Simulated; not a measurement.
# EuCl2, PBE +U with spin-orbit coupling: a self-consistent calculation at fixed positions

Program: an electronic-structure code (development build), plane waves with its own PAW datasets. The cell is a known structure type with other elements put in, at an estimated volume. It was generated, and needn't be a real material.

## Input

Lengths are in Å, energies in eV and positions fractional. Keys for the starting density, mixing and convergence are left out.

```yaml
crystal:
  lattice:
    - [0.0, 3.43448853, 3.43448853]
    - [3.43448853, 0.0, 3.43448853]
    - [3.43448853, 3.43448853, 0.0]
  atoms:
    - { symbol: Eu, position: [0.0, 0.0, 0.0] }
    - { symbol: Cl, position: [0.25, 0.25, 0.25] }
    - { symbol: Cl, position: [0.75, 0.75, 0.75] }
kpoints:
  mp_grid: { grid: [5, 5, 5], shift: [0.0, 0.0, 0.0] }
magnetization:
  noncollinear: true
  spin_orbit: true
scf:
  occupations: { method: fermi_dirac }
hamiltonian:
  pseudopotentials: { kind: paw_fr }
  xc: pbe
  hubbard:
    projectors: all-electron-ortho-atomic
    sites: [{ species: Eu, l: f, u_eff: 2.03 }]
basis:
  ecutwfc: 420
```

## Result

- Free energy: -10935.0554 eV per cell, -3645.0185 eV per atom (its zero depends on the PAW datasets)
- Energy extrapolated to zero smearing: -10934.9779 eV per cell
- Valence electrons: 31
- k-points at the start of the run: 63 (the crystal's symmetry wasn't imposed)
- Spin: spinor wavefunctions, with every site's spin moment under 0.01 μB

Electrons near each atom are the smooth valence density's integral over a sphere (radii in Å: Eu 1.40, Cl 1.28). The spheres may overlap, only waves up to 11 Å⁻¹ are summed, and the values aren't ionic charges.

| Atom | Electrons |
|---|---|
| Eu 1 | 14.74 |
| Cl 2 | 6.27 |
| Cl 3 | 6.27 |

Eigenvalues of the Hubbard occupation matrices (spin and orbital together):

- Eu 1 4f: 0.00 0.00 0.00 0.00 0.01 0.01 0.45 0.45 1.00 1.00 1.00 1.00 1.00 1.00

Long-wave Fourier components of the smooth valence density, as the integral over the cell of the density times exp(-iG·r), in electrons:

| h k l | d, Å | Re | Im |
|---|---|---|---|
| 0 0 1 | 3.966 | 11.9 | 0.00 |
| 0 1 0 | 3.966 | 11.9 | 0.00 |
| 1 0 0 | 3.966 | 11.9 | 0.00 |
| 1 1 1 | 3.966 | 11.9 | 0.00 |
| 0 1 1 | 3.434 | 2.43 | 0.00 |
| 1 0 1 | 3.434 | 2.43 | 0.00 |
| 1 1 0 | 3.434 | 2.43 | 0.00 |
| 0 1 -1 | 2.429 | 12.8 | 0.00 |
| 1 0 -1 | 2.429 | 12.8 | 0.00 |
| 1 1 2 | 2.429 | 12.8 | 0.00 |
| 1 2 1 | 2.429 | 12.8 | 0.00 |
| 1 -1 0 | 2.429 | 12.8 | 0.00 |
| 2 1 1 | 2.429 | 12.8 | 0.00 |
| 0 1 2 | 2.071 | 6.38 | 0.00 |

A later search on this cell and these settings reached a state 2254 meV per atom lower, so the state above isn't the ground state.
